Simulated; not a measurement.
# Nb2P2S2, revPBE: a self-consistent calculation at fixed positions

Program: an electronic-structure code (development build), plane waves with its own PAW datasets. The cell is a slab in vacuum. It was generated, and needn't be a real material.

## Input

Lengths are in Å, energies in eV and positions fractional. Keys for the starting density, mixing and convergence are left out.

```yaml
crystal:
  lattice:
    - [3.369805, 0.0, 0.0]
    - [1.640871, 6.129346, 0.0]
    - [0.0, 0.0, 11.52262]
  atoms:
    - { symbol: Nb, position: [0.93002, 0.15142, 0.119494] }
    - { symbol: Nb, position: [0.126458, 0.729953, 0.033061] }
    - { symbol: P, position: [0.662881, 0.729465, 0.347703] }
    - { symbol: P, position: [0.563516, 0.867904, 0.173468] }
    - { symbol: S, position: [0.917459, 0.161561, 0.344745] }
    - { symbol: S, position: [0.292988, 0.425684, 0.183621] }
kpoints:
  mp_grid: { grid: [6, 3, 1], shift: [0.0, 0.0, 0.0] }
magnetization:
  spin_polarized: false
scf:
  occupations: { method: fermi_dirac }
  lower_state_search: "off"
hamiltonian:
  pseudopotentials: { kind: paw }
  xc: revpbe
basis:
  ecutwfc: 420
```

## Result

- Free energy: -12437.0038 eV per cell, -2072.8340 eV per atom (its zero depends on the PAW datasets)
- Energy extrapolated to zero smearing: -12436.9233 eV per cell
- Valence electrons: 48
- k-points at the start of the run: 10
- Spin: not polarised

Electrons near each atom are the smooth valence density's integral over a sphere (radii in Å: Nb 1.40, P 1.39, S 1.32). The spheres may overlap, only waves up to 11 Å⁻¹ are summed, and the values aren't ionic charges.

| Atom | Electrons |
|---|---|
| Nb 1 | 11.42 |
| Nb 2 | 11.32 |
| P 3 | 4.07 |
| P 4 | 5.04 |
| S 5 | 4.99 |
| S 6 | 5.38 |

Long-wave Fourier components of the smooth valence density, as its integral over the cell times exp(-iG·r), in electrons:

| h k l | d, Å | Re | Im |
|---|---|---|---|
| 0 0 1 | 11.523 | 19.6 | -28.9 |
| 0 1 0 | 6.129 | 5.42 | 2.16 |
| 0 0 2 | 5.761 | 2.08 | -13.8 |
| 0 1 1 | 5.411 | -1.87 | 0.61 |
| 0 1 -1 | 5.411 | 4.98 | 8.33 |
| 0 1 2 | 4.198 | -2.64 | 5.78 |
| 0 1 -2 | 4.198 | 2.53 | 10.2 |
| 0 0 3 | 3.841 | 1.39 | -11.9 |
| 1 0 0 | 3.255 | 10.5 | -1.02 |
| 0 1 3 | 3.255 | -0.91 | 5.40 |
| 0 1 -3 | 3.255 | -1.22 | 12.7 |
| 1 1 0 | 3.243 | 9.42 | 1.54 |
| 1 0 1 | 3.133 | 9.03 | -9.52 |
| 1 0 -1 | 3.133 | 5.97 | -0.60 |

This state isn't known to be the ground state.
